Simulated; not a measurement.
# V2F6, r2SCAN: a self-consistent calculation at fixed positions

Program: an electronic-structure code (development build), plane waves with its own PAW datasets. The cell is a known structure type with other elements put in, at an estimated volume. It was generated, and needn't be a real material.

## Input

Lengths are in Å, energies in eV and positions fractional. Keys for the starting density, mixing and convergence are left out.

```yaml
crystal:
  lattice:
    - [0.0, 3.95172314, 3.95172314]
    - [3.95172314, 0.0, 3.95172314]
    - [3.95172314, 3.95172314, 0.0]
  atoms:
    - { symbol: V, position: [0.0, 0.0, 0.0], spin: 2.0 }
    - { symbol: V, position: [0.5, 0.5, 0.5], spin: 2.0 }
    - { symbol: F, position: [0.75, 0.25, 0.25] }
    - { symbol: F, position: [0.25, 0.75, 0.75] }
    - { symbol: F, position: [0.25, 0.75, 0.25] }
    - { symbol: F, position: [0.75, 0.25, 0.75] }
    - { symbol: F, position: [0.25, 0.25, 0.75] }
    - { symbol: F, position: [0.75, 0.75, 0.25] }
kpoints:
  mp_grid: { grid: [4, 4, 4], shift: [0.0, 0.0, 0.0] }
magnetization:
  spin_polarized: true
scf:
  occupations: { method: fermi_dirac }
hamiltonian:
  pseudopotentials: { kind: paw }
  xc: r2scan
basis:
  ecutwfc: 500
```

## Result

- Free energy: -10701.1616 eV per cell, -1337.6452 eV per atom (its zero depends on the PAW datasets)
- Energy extrapolated to zero smearing: -10701.1473 eV per cell
- Valence electrons: 68
- k-points at the start of the run: 36 (the crystal's symmetry wasn't imposed)
- Spin: collinear
- Total spin moment of the cell: about 4.0 μB

Electrons near each atom are the smooth valence density's integral over a sphere (radii in Å: V 1.40, F 0.96). The spheres may overlap, only waves up to 11 Å⁻¹ are summed, and the values aren't ionic charges. The spin moments are the program's own, from other spheres that don't overlap.

| Atom | Electrons | Spin moment, μB |
|---|---|---|
| V 1 | 12.47 | 1.58 |
| V 2 | 12.47 | 1.58 |
| F 3 | 6.76 | 0.02 |
| F 4 | 6.76 | 0.02 |
| F 5 | 6.76 | 0.01 |
| F 6 | 6.76 | 0.01 |
| F 7 | 6.76 | 0.01 |
| F 8 | 6.76 | 0.01 |

Long-wave Fourier components of the smooth valence density, as the integral over the cell of the density times exp(-iG·r), in electrons:

| h k l | d, Å | Re | Im |
|---|---|---|---|
| 0 1 0 | 4.563 | 0.03 | 0.00 |
| 0 0 1 | 4.563 | -0.03 | 0.00 |
| 0 1 1 | 3.952 | 31.1 | 0.00 |
| 1 0 1 | 3.952 | 31.2 | 0.00 |
| 1 1 0 | 3.952 | 31.2 | 0.00 |
| 0 1 -1 | 2.794 | 5.01 | 0.00 |
| 1 0 -1 | 2.794 | 4.91 | 0.00 |
| 1 1 2 | 2.794 | 4.91 | 0.00 |
| 1 -1 0 | 2.794 | 4.91 | 0.00 |
| 1 2 1 | 2.794 | 4.91 | 0.00 |
| 2 1 1 | 2.794 | 4.85 | 0.00 |
| 0 1 2 | 2.383 | -0.09 | 0.00 |
| 0 2 1 | 2.383 | 0.09 | 0.00 |
| 1 0 2 | 2.383 | -0.04 | 0.00 |

This state isn't known to be the ground state.
